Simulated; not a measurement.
# TaS2Na, r2SCAN: a self-consistent calculation at fixed positions

Program: an electronic-structure code (development build), plane waves with its own PAW datasets. The cell is a known structure type with other elements put in, at an estimated volume. It was generated, and needn't be a real material.

## Input

Lengths are in Å, energies in eV and positions fractional. Keys for the starting density, mixing and convergence are left out.

```yaml
crystal:
  lattice:
    - [1.719, 2.977395, 0.0]
    - [-1.719, 2.977395, 0.0]
    - [0.0, -1.984927, 7.199324]
  atoms:
    - { symbol: Ta, position: [0.0, 0.0, 0.0] }
    - { symbol: S, position: [0.61, 0.61, 0.83] }
    - { symbol: Na, position: [0.83, 0.83, 0.49] }
    - { symbol: S, position: [0.4, 0.4, 0.2] }
kpoints:
  mp_grid: { grid: [6, 6, 3], shift: [0.5, 0.5, 0.0] }
magnetization:
  spin_polarized: false
scf:
  occupations: { method: fermi_dirac }
  lower_state_search: "off"
hamiltonian:
  pseudopotentials: { kind: paw }
  xc: r2scan
basis:
  ecutwfc: 500
```

## Result

- Free energy: -13248.5029 eV per cell, -3312.1257 eV per atom (its zero depends on the PAW datasets)
- Energy extrapolated to zero smearing: -13248.4752 eV per cell
- Valence electrons: 34
- k-points at the start of the run: 33
- Spin: not polarised

Electrons near each atom are the smooth valence density's integral over a sphere (radii in Å: Ta 1.40, S 1.32, Na 1.40). The spheres may overlap, only waves up to 11 Å⁻¹ are summed, and the values aren't ionic charges.

| Atom | Electrons |
|---|---|
| Ta 1 | 11.63 |
| S 2 | 5.83 |
| Na 3 | 8.24 |
| S 4 | 5.66 |

Long-wave Fourier components of the smooth valence density, as its integral over the cell times exp(-iG·r), in electrons:

| h k l | d, Å | Re | Im |
|---|---|---|---|
| 0 0 1 | 7.199 | 7.21 | -0.92 |
| 0 0 2 | 3.600 | 10.1 | 1.82 |
| 0 1 0 | 2.950 | 5.53 | 5.95 |
| 1 1 -1 | 2.950 | 5.53 | -5.95 |
| 1 0 0 | 2.950 | 5.53 | 5.95 |
| 1 1 0 | 2.870 | 4.04 | 5.47 |
| 0 1 -1 | 2.870 | 4.04 | -5.47 |
| 1 0 -1 | 2.870 | 4.04 | -5.47 |
| 1 1 -2 | 2.607 | -0.64 | 5.22 |
| 0 1 1 | 2.607 | -0.65 | -5.22 |
| 1 0 1 | 2.607 | -0.65 | -5.22 |
| 1 1 1 | 2.451 | 11.8 | -5.46 |
| 0 1 -2 | 2.451 | 11.8 | 5.46 |
| 1 0 -2 | 2.451 | 11.8 | 5.46 |

This state isn't known to be the ground state.
